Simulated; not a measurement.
# Sn4Co4S16Cu8, BLYP: a self-consistent calculation at fixed positions

Program: an electronic-structure code (development build), plane waves with its own PAW datasets. The cell is a slab in vacuum. It was generated, and needn't be a real material.

## Input

Lengths are in Å, energies in eV and positions fractional. Keys for the starting density, mixing and convergence are left out.

```yaml
crystal:
  lattice:
    - [6.487162, 0.0, 0.0]
    - [-2.156602, 4.833983, 0.0]
    - [0.0, 0.0, 35.25348641]
  atoms:
    - { symbol: Sn, position: [0.240944, 0.634057, 0.30542044] }
    - { symbol: Sn, position: [0.622079, 0.820933, 0.43851072] }
    - { symbol: Sn, position: [0.011242, 0.997871, 0.57678335] }
    - { symbol: Sn, position: [0.418585, 0.199043, 0.70744846] }
    - { symbol: Co, position: [0.000255, 0.003843, 0.24111091] }
    - { symbol: Co, position: [0.399184, 0.200817, 0.37511898] }
    - { symbol: Co, position: [0.844125, 0.428426, 0.50724512] }
    - { symbol: Co, position: [0.222298, 0.603375, 0.6445255] }
    - { symbol: S, position: [0.329662, 0.396096, 0.253995] }
    - { symbol: S, position: [0.728748, 0.624963, 0.38719772] }
    - { symbol: S, position: [0.136501, 0.835265, 0.52154009] }
    - { symbol: S, position: [0.523651, 0.002019, 0.65619701] }
    - { symbol: S, position: [0.126639, 0.288806, 0.35923914] }
    - { symbol: S, position: [0.525029, 0.519209, 0.49432988] }
    - { symbol: S, position: [0.895907, 0.668553, 0.62828021] }
    - { symbol: S, position: [0.296859, 0.868924, 0.7588891] }
    - { symbol: S, position: [0.547651, 0.016985, 0.32753263] }
    - { symbol: S, position: [0.951273, 0.243179, 0.45689019] }
    - { symbol: S, position: [0.345599, 0.42643, 0.59381956] }
    - { symbol: S, position: [0.734955, 0.613714, 0.72867933] }
    - { symbol: S, position: [0.910629, 0.728042, 0.28526084] }
    - { symbol: S, position: [0.311604, 0.910509, 0.42581277] }
    - { symbol: S, position: [0.687658, 0.094155, 0.55527897] }
    - { symbol: S, position: [0.108992, 0.284579, 0.69179275] }
    - { symbol: Cu, position: [0.618885, 0.30163, 0.27021749] }
    - { symbol: Cu, position: [0.015822, 0.497818, 0.41094265] }
    - { symbol: Cu, position: [0.419436, 0.709109, 0.53988993] }
    - { symbol: Cu, position: [0.789854, 0.900284, 0.67839429] }
    - { symbol: Cu, position: [0.808304, 0.891567, 0.33901344] }
    - { symbol: Cu, position: [0.247774, 0.134405, 0.47372429] }
    - { symbol: Cu, position: [0.62423, 0.320313, 0.60919568] }
    - { symbol: Cu, position: [0.014092, 0.507374, 0.74604755] }
kpoints:
  mp_grid: { grid: [3, 4, 1], shift: [0.0, 0.0, 0.0] }
magnetization:
  spin_polarized: false
scf:
  occupations: { method: fermi_dirac }
  lower_state_search: "off"
hamiltonian:
  pseudopotentials: { kind: paw }
  xc: blyp
efield:
  axis: 3
  dipole_correction: true
basis:
  ecutwfc: 420
```

## Result

- Free energy: -112281.4815 eV per cell, -3508.7963 eV per atom (its zero depends on the PAW datasets)
- Energy extrapolated to zero smearing: -112280.9397 eV per cell
- Valence electrons: 372
- k-points at the start of the run: 7
- Spin: not polarised

Electrons near each atom are the smooth valence density's integral over a sphere (radii in Å: Sn 1.40, Co 1.39, S 1.32, Cu 1.40). The spheres may overlap, only waves up to 11 Å⁻¹ are summed, and the values aren't ionic charges.

| Atom | Electrons |
|---|---|
| Sn 1 | 12.43 |
| Sn 2 | 12.56 |
| Sn 3 | 12.42 |
| Sn 4 | 12.57 |
| Co 5 | 16.52 |
| Co 6 | 16.87 |
| Co 7 | 16.68 |
| Co 8 | 16.72 |
| S 9 | 5.39 |
| S 10 | 5.57 |
| S 11 | 5.54 |
| S 12 | 5.65 |
| S 13 | 5.54 |
| S 14 | 5.56 |
| S 15 | 5.58 |
| S 16 | 5.37 |
| S 17 | 5.61 |
| S 18 | 5.66 |
| S 19 | 5.49 |
| S 20 | 5.40 |
| S 21 | 5.59 |
| S 22 | 5.62 |
| S 23 | 5.50 |
| S 24 | 5.53 |
| Cu 25 | 18.51 |
| Cu 26 | 18.98 |
| Cu 27 | 19.06 |
| Cu 28 | 18.89 |
| Cu 29 | 19.12 |
| Cu 30 | 19.03 |
| Cu 31 | 19.15 |
| Cu 32 | 18.72 |

Long-wave Fourier components of the smooth valence density, as its integral over the cell times exp(-iG·r), in electrons:

| h k l | d, Å | Re | Im |
|---|---|---|---|
| 0 0 1 | 35.254 | -217 | -5.72 |
| 0 0 2 | 17.627 | -25.7 | -0.68 |
| 0 0 3 | 11.751 | 63.7 | 3.57 |
| 0 0 4 | 8.813 | 26.5 | 6.97 |
| 0 0 5 | 7.051 | -31.9 | -11.2 |
| 1 0 0 | 5.924 | 10.4 | 2.81 |
| 0 0 6 | 5.876 | -20.0 | -2.27 |
| 1 0 1 | 5.842 | 10.7 | 1.80 |
| 1 0 -1 | 5.842 | 1.01 | 0.99 |
| 1 0 2 | 5.616 | -11.6 | -4.13 |
| 1 0 -2 | 5.616 | -22.4 | -20.1 |
| 1 0 3 | 5.290 | -21.6 | -1.68 |
| 1 0 -3 | 5.290 | 8.30 | 37.8 |
| 0 0 7 | 5.036 | 4.26 | 12.7 |

This state isn't known to be the ground state.
